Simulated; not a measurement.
# K4Ag2Sb2, a composed functional: a self-consistent calculation at fixed positions

Program: an electronic-structure code (development build), plane waves with its own PAW datasets. The cell is a known structure type with other elements put in, at an estimated volume, with no exact symmetry. It was generated, and needn't be a real material.

## Input

Lengths are in Å, energies in eV and positions fractional. Keys for the starting density, mixing and convergence are left out.

```yaml
crystal:
  lattice:
    - [5.27373596, 3.99913556, -0.06557641]
    - [5.49881519, -4.28258907, 0.005538]
    - [0.03611496, 0.0538718, -6.18295257]
  atoms:
    - { symbol: K, position: [0.674754, 0.980267, 0.754267] }
    - { symbol: K, position: [0.318605, 0.020207, 0.26188] }
    - { symbol: K, position: [0.974353, 0.675128, 0.23839] }
    - { symbol: K, position: [0.025315, 0.319212, 0.742085] }
    - { symbol: Ag, position: [0.492527, 0.505933, 0.99402] }
    - { symbol: Ag, position: [0.492428, 0.499157, 0.49889] }
    - { symbol: Sb, position: [0.226949, 0.773069, 0.737048] }
    - { symbol: Sb, position: [0.75865, 0.239718, 0.253647] }
kpoints:
  mp_grid: { grid: [3, 3, 3], shift: [0.0, 0.0, 0.0] }
magnetization:
  spin_polarized: false
scf:
  occupations: { method: gaussian, width: 0.0993 }
  lower_state_search: "off"
hamiltonian:
  pseudopotentials: { kind: paw }
  xc: { exchange: { b88: 0.31, rpw86: 0.69 }, correlation: vwn5 }
basis:
  ecutwfc: 420
```

## Result

- Free energy: -34825.4151 eV per cell, -4353.1769 eV per atom (its zero depends on the PAW datasets)
- Energy extrapolated to zero smearing: -34825.4151 eV per cell
- Valence electrons: 104
- k-points at the start of the run: 14
- Spin: not polarised

Electrons near each atom are the smooth valence density's integral over a sphere (radii in Å: K 1.40, Ag 1.40, Sb 1.40). The spheres may overlap, only waves up to 11 Å⁻¹ are summed, and the values aren't ionic charges.

| Atom | Electrons |
|---|---|
| K 1 | 7.85 |
| K 2 | 7.85 |
| K 3 | 7.84 |
| K 4 | 7.84 |
| Ag 5 | 18.06 |
| Ag 6 | 18.13 |
| Sb 7 | 13.24 |
| Sb 8 | 13.23 |

Long-wave Fourier components of the smooth valence density, as the integral over the cell of the density times exp(-iG·r), in electrons:

| h k l | d, Å | Re | Im |
|---|---|---|---|
| 0 1 0 | 6.735 | -23.4 | 0.30 |
| 1 0 0 | 6.394 | -23.4 | -1.63 |
| 0 0 1 | 6.182 | -1.57 | 0.51 |
| 1 1 0 | 5.380 | 42.5 | 0.86 |
| 0 1 -1 | 4.570 | 12.7 | 0.12 |
| 0 1 1 | 4.539 | -13.7 | 1.49 |
| 1 0 1 | 4.492 | 13.7 | 1.75 |
| 1 0 -1 | 4.399 | -13.2 | 1.09 |
| 1 -1 0 | 4.136 | 0.51 | 0.00 |
| 1 1 1 | 4.083 | -1.21 | 0.92 |
| 1 1 -1 | 4.034 | -0.92 | 0.11 |
| 1 -1 1 | 3.466 | -16.4 | 1.42 |
| 1 -1 -1 | 3.410 | 18.2 | -0.07 |
| 0 2 0 | 3.367 | 12.2 | 0.39 |

This state isn't known to be the ground state.
